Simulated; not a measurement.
# KAlS2O8, PBE: a self-consistent calculation at fixed positions

Program: an electronic-structure code (development build), plane waves with its own PAW datasets. The cell is strained, with displaced atoms. It was generated, and needn't be a real material.

## Input

Lengths are in Å, energies in eV and positions fractional. Keys for the starting density, mixing and convergence are left out.

```yaml
crystal:
  lattice:
    - [4.63538, 0.019388, -0.055955]
    - [-2.300899, 3.927907, 0.02364]
    - [-0.094646, -0.008471, 7.745745]
  atoms:
    - { symbol: K, position: [0.009211, 0.002592, 0.99747] }
    - { symbol: Al, position: [0.989959, 0.012371, 0.50062] }
    - { symbol: S, position: [0.331144, 0.675906, 0.213016] }
    - { symbol: S, position: [0.673003, 0.337632, 0.774841] }
    - { symbol: O, position: [0.312664, 0.653829, 0.032934] }
    - { symbol: O, position: [0.676399, 0.303761, 0.992442] }
    - { symbol: O, position: [0.311973, 0.345591, 0.313692] }
    - { symbol: O, position: [0.620165, 0.998188, 0.319821] }
    - { symbol: O, position: [0.028102, 0.653272, 0.314273] }
    - { symbol: O, position: [0.338198, 0.312441, 0.683022] }
    - { symbol: O, position: [0.99975, 0.659006, 0.690841] }
    - { symbol: O, position: [0.682074, 0.032127, 0.675483] }
kpoints:
  mp_grid: { grid: [5, 5, 3], shift: [0.5, 0.5, 0.5] }
magnetization:
  spin_polarized: false
scf:
  occupations: { method: fermi_dirac }
  lower_state_search: "off"
hamiltonian:
  pseudopotentials: { kind: paw }
  xc: pbe
basis:
  ecutwfc: 420
```

## Result

- Free energy: -8413.8416 eV per cell, -701.1535 eV per atom (its zero depends on the PAW datasets)
- Energy extrapolated to zero smearing: -8413.8416 eV per cell
- Valence electrons: 72
- k-points at the start of the run: 38
- Spin: not polarised

Electrons near each atom are the smooth valence density's integral over a sphere (radii in Å: K 1.40, Al 1.40, S 1.32, O 0.95). The spheres may overlap, only waves up to 11 Å⁻¹ are summed, and the values aren't ionic charges.

| Atom | Electrons |
|---|---|
| K 1 | 7.96 |
| Al 2 | 1.98 |
| S 3 | 8.85 |
| S 4 | 7.45 |
| O 5 | 6.01 |
| O 6 | 5.60 |
| O 7 | 5.75 |
| O 8 | 5.73 |
| O 9 | 5.79 |
| O 10 | 5.73 |
| O 11 | 5.71 |
| O 12 | 5.78 |

Long-wave Fourier components of the smooth valence density, as the integral over the cell of the density times exp(-iG·r), in electrons:

| h k l | d, Å | Re | Im |
|---|---|---|---|
| 0 0 1 | 7.744 | 5.16 | -0.84 |
| 1 0 0 | 4.009 | -0.58 | -2.28 |
| 1 -1 0 | 3.979 | -5.73 | 0.41 |
| 0 1 0 | 3.938 | -1.10 | -2.07 |
| 0 0 2 | 3.872 | -9.85 | -1.79 |
| 1 0 -1 | 3.592 | 9.49 | -1.54 |
| 1 -1 -1 | 3.568 | -7.63 | -2.05 |
| 1 0 1 | 3.528 | -6.86 | 1.07 |
| 0 1 -1 | 3.513 | -6.97 | -0.91 |
| 1 -1 1 | 3.511 | 7.38 | 1.78 |
| 0 1 1 | 3.507 | 7.03 | 1.48 |
| 1 0 -2 | 2.816 | 4.51 | 0.80 |
| 1 -1 -2 | 2.803 | 1.15 | 0.99 |
| 0 1 -2 | 2.764 | 2.06 | -0.62 |

This state isn't known to be the ground state.
